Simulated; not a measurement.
# Ba2H2Br2, PBE: a self-consistent calculation at fixed positions

Program: an electronic-structure code (development build), plane waves with its own PAW datasets. The cell is disordered. It was generated, and needn't be a real material.

## Input

Lengths are in Å, energies in eV and positions fractional. Keys for the starting density, mixing and convergence are left out.

```yaml
crystal:
  lattice:
    - [6.562681, -0.874101, -0.33157]
    - [0.235164, 5.685824, 0.028843]
    - [-0.03947, 0.399477, 4.715242]
  atoms:
    - { symbol: Ba, position: [0.107658, 0.806649, 0.995044] }
    - { symbol: Ba, position: [0.507473, 0.365487, 0.773469] }
    - { symbol: H, position: [0.17195, 0.07671, 0.472321] }
    - { symbol: H, position: [0.253903, 0.3798, 0.246778] }
    - { symbol: Br, position: [0.988412, 0.363354, 0.551963] }
    - { symbol: Br, position: [0.74184, 0.871265, 0.452619] }
kpoints:
  mp_grid: { grid: [3, 3, 4], shift: [0.0, 0.5, 0.5] }
magnetization:
  spin_polarized: false
scf:
  occupations: { method: fermi_dirac }
  lower_state_search: "off"
hamiltonian:
  pseudopotentials: { kind: paw }
  xc: pbe
basis:
  ecutwfc: 420
```

## Result

- Free energy: -17501.8534 eV per cell, -2916.9756 eV per atom (its zero depends on the PAW datasets)
- Energy extrapolated to zero smearing: -17501.8522 eV per cell
- Valence electrons: 36
- k-points at the start of the run: 18
- Spin: not polarised

Electrons near each atom are the smooth valence density's integral over a sphere (radii in Å: Ba 1.40, H 0.66, Br 1.40). The spheres may overlap, only waves up to 11 Å⁻¹ are summed, and the values aren't ionic charges.

| Atom | Electrons |
|---|---|
| Ba 1 | 7.32 |
| Ba 2 | 7.30 |
| H 3 | 0.58 |
| H 4 | 0.58 |
| Br 5 | 6.10 |
| Br 6 | 6.07 |

Long-wave Fourier components of the smooth valence density, as the integral over the cell of the density times exp(-iG·r), in electrons:

| h k l | d, Å | Re | Im |
|---|---|---|---|
| 1 0 0 | 6.589 | 4.47 | -0.06 |
| 0 1 0 | 5.647 | -1.84 | 0.01 |
| 0 0 1 | 4.705 | -3.74 | 5.11 |
| 1 -1 0 | 4.481 | 3.18 | -3.07 |
| 1 1 0 | 4.117 | 1.60 | 5.68 |
| 1 0 -1 | 3.945 | -0.81 | -3.46 |
| 0 1 1 | 3.772 | 4.76 | 0.08 |
| 1 0 1 | 3.722 | -1.03 | -9.43 |
| 0 1 -1 | 3.475 | -4.15 | 7.66 |
| 1 -1 -1 | 3.435 | -5.36 | -8.99 |
| 2 0 0 | 3.294 | 3.43 | -4.70 |
| 1 1 1 | 3.133 | 6.87 | 6.86 |
| 1 -1 1 | 3.083 | 2.17 | -7.08 |
| 1 1 -1 | 3.065 | 7.97 | 0.46 |

This state isn't known to be the ground state.
